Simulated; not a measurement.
# CuDyO2, PBE +U: a self-consistent calculation at fixed positions

Program: an electronic-structure code (development build), plane waves with its own PAW datasets. The cell is a known structure type with other elements put in, then strained and with its atoms displaced. It was generated, and needn't be a real material.

## Input

Lengths are in Å, energies in eV and positions fractional. Keys for the starting density, mixing and convergence are left out.

```yaml
crystal:
  lattice:
    - [1.845441, 3.228165, 0.069374]
    - [-1.904375, 3.262191, 0.031679]
    - [0.078282, -2.072696, 5.730154]
  atoms:
    - { symbol: Cu, position: [0.931563, 0.978517, 0.000877], spin: 1, spin_axis: [0.01285, -0.34012, 0.94029] }
    - { symbol: Dy, position: [0.568473, 0.480471, 0.507601], spin: -5, spin_axis: [0.01285, -0.34012, 0.94029] }
    - { symbol: O, position: [0.109458, 0.101942, 0.298395] }
    - { symbol: O, position: [0.95612, 0.874136, 0.679653] }
kpoints:
  mp_grid: { grid: [6, 6, 3], shift: [0.5, 0.5, 0.0] }
magnetization:
  noncollinear: true
  spin_orbit: false
scf:
  occupations: { method: fermi_dirac, width: 0.0225 }
hamiltonian:
  pseudopotentials: { kind: paw }
  xc: pbe
  hubbard:
    projectors: all-electron-ortho-atomic
    sites:
      - { species: Cu, l: d, u_eff: 4.95 }
      - { species: Dy, l: f, u_eff: 4.82 }
basis:
  ecutwfc: 420
```

## Result

- Free energy: -18367.7767 eV per cell, -4591.9442 eV per atom (its zero depends on the PAW datasets)
- Energy extrapolated to zero smearing: -18367.7767 eV per cell
- Valence electrons: 51
- k-points at the start of the run: 108
- Spin: spinor wavefunctions
- Total spin moment of the cell: about (-0.1, 1.7, -4.7) μB

Electrons near each atom are the smooth valence density's integral over a sphere (radii in Å: Cu 1.40, Dy 1.40, O 0.95). The spheres may overlap, only waves up to 11 Å⁻¹ are summed, and the values aren't ionic charges. The spin moments are the program's own, under a smooth weight round each atom that overlaps its neighbours', so an atom can show some of a neighbour's spin and they needn't add up to the total.

| Atom | Electrons | Spin moment (x, y, z), μB |
|---|---|---|
| Cu 1 | 19.08 | 0.00, 0.00, 0.00 |
| Dy 2 | 17.64 | -0.06, 1.64, -4.53 |
| O 3 | 5.68 | 0.00, 0.02, -0.05 |
| O 4 | 5.66 | 0.00, 0.02, -0.06 |

Eigenvalues of the Hubbard occupation matrices (spin and orbital together):

- Cu 1 3d: 0.89 0.89 0.99 0.99 0.99 0.99 1.00 1.00 1.00 1.00
- Dy 2 4f: 0.00 0.01 0.01 0.02 0.03 1.00 1.00 1.00 1.00 1.00 1.00 1.00 1.00 1.00

Long-wave Fourier components of the smooth valence density, as its integral over the cell times exp(-iG·r), in electrons:

| h k l | d, Å | Re | Im |
|---|---|---|---|
| 0 0 1 | 5.761 | -3.57 | 0.40 |
| 0 1 0 | 3.214 | 9.00 | 0.96 |
| 1 0 0 | 3.185 | 9.95 | 9.94 |
| 1 1 -1 | 3.170 | 6.75 | 10.0 |
| 1 1 0 | 3.069 | 27.8 | 3.58 |
| 0 1 -1 | 3.062 | 30.1 | 4.21 |
| 1 0 -1 | 2.985 | 25.6 | 1.21 |
| 0 0 2 | 2.880 | 20.1 | -2.22 |
| 1 0 1 | 2.624 | 16.3 | 1.26 |
| 0 1 1 | 2.606 | 17.5 | 1.56 |
| 1 1 -2 | 2.555 | 15.2 | 6.91 |
| 1 1 1 | 2.403 | -6.38 | 11.0 |
| 0 1 -2 | 2.379 | -4.83 | 0.09 |
| 1 0 -2 | 2.318 | -4.64 | 11.1 |

This state isn't known to be the ground state. An open f shell has many self-consistent states, and a run often ends in a higher one.
